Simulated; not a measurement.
# SnB2I6, r2SCANh: a self-consistent calculation at fixed positions

Program: an electronic-structure code (development build), plane waves with its own PAW datasets. The cell is a known structure type with other elements put in, at an estimated volume. It was generated, and needn't be a real material.

## Input

Lengths are in Å, energies in eV and positions fractional. Keys for the starting density, mixing and convergence are left out.

```yaml
crystal:
  lattice:
    - [0.0, 5.380399, 5.380399]
    - [5.380399, 0.0, 5.380399]
    - [5.380399, 5.380399, 0.0]
  atoms:
    - { symbol: Sn, position: [0.0, 0.0, 0.0] }
    - { symbol: B, position: [0.25, 0.25, 0.25] }
    - { symbol: B, position: [0.75, 0.75, 0.75] }
    - { symbol: I, position: [0.755, 0.245, 0.245] }
    - { symbol: I, position: [0.245, 0.755, 0.245] }
    - { symbol: I, position: [0.245, 0.755, 0.755] }
    - { symbol: I, position: [0.755, 0.245, 0.755] }
    - { symbol: I, position: [0.245, 0.245, 0.755] }
    - { symbol: I, position: [0.755, 0.755, 0.245] }
kpoints:
  mp_grid: { grid: [2, 2, 2], shift: [0, 0, 0] }
magnetization:
  spin_polarized: false
scf:
  occupations: { method: fermi_dirac, width: 0.0126 }
hamiltonian:
  pseudopotentials: { kind: paw }
  xc: r2scanh
basis:
  ecutwfc: 500
```

## Result

The hybrid ran on the mesh above. Its free energy and density were then corrected to a 3×3×3 mesh, by adding the change that an r2SCAN run showed between the two meshes.

- Free energy: -51510.1324 eV per cell, -5723.3480 eV per atom (its zero depends on the PAW datasets)
- Valence electrons: 122
- k-points at the start of the run: 3
- Spin: not polarised

Electrons near each atom are the smooth valence density's integral over a sphere (radii in Å: Sn 1.40, B 1.15, I 1.40). The spheres may overlap, only waves up to 11 Å⁻¹ are summed, and the values aren't ionic charges.

| Atom | Electrons |
|---|---|
| Sn 1 | 12.54 |
| B 2 | 1.67 |
| B 3 | 1.67 |
| I 4 | 15.16 |
| I 5 | 15.16 |
| I 6 | 15.16 |
| I 7 | 15.16 |
| I 8 | 15.16 |
| I 9 | 15.16 |

Long-wave Fourier components of the smooth valence density, as its integral over the cell times exp(-iG·r), in electrons:

| h k l | d, Å | Re | Im |
|---|---|---|---|
| 0 0 1 | 6.213 | 14.7 | 0.00 |
| 0 1 0 | 6.213 | 14.7 | 0.00 |
| 1 0 0 | 6.213 | 14.7 | 0.00 |
| 1 1 1 | 6.213 | 14.7 | 0.00 |
| 0 1 1 | 5.380 | 35.7 | 0.00 |
| 1 0 1 | 5.380 | 35.7 | 0.00 |
| 1 1 0 | 5.380 | 35.7 | 0.00 |
| 0 1 -1 | 3.804 | -11.8 | 0.00 |
| 1 0 -1 | 3.804 | -11.8 | 0.00 |
| 1 1 2 | 3.804 | -11.8 | 0.00 |
| 1 2 1 | 3.804 | -11.8 | 0.00 |
| 1 -1 0 | 3.804 | -11.8 | 0.00 |
| 2 1 1 | 3.804 | -11.8 | 0.00 |
| 0 1 2 | 3.244 | 7.96 | 0.00 |

This state isn't known to be the ground state.
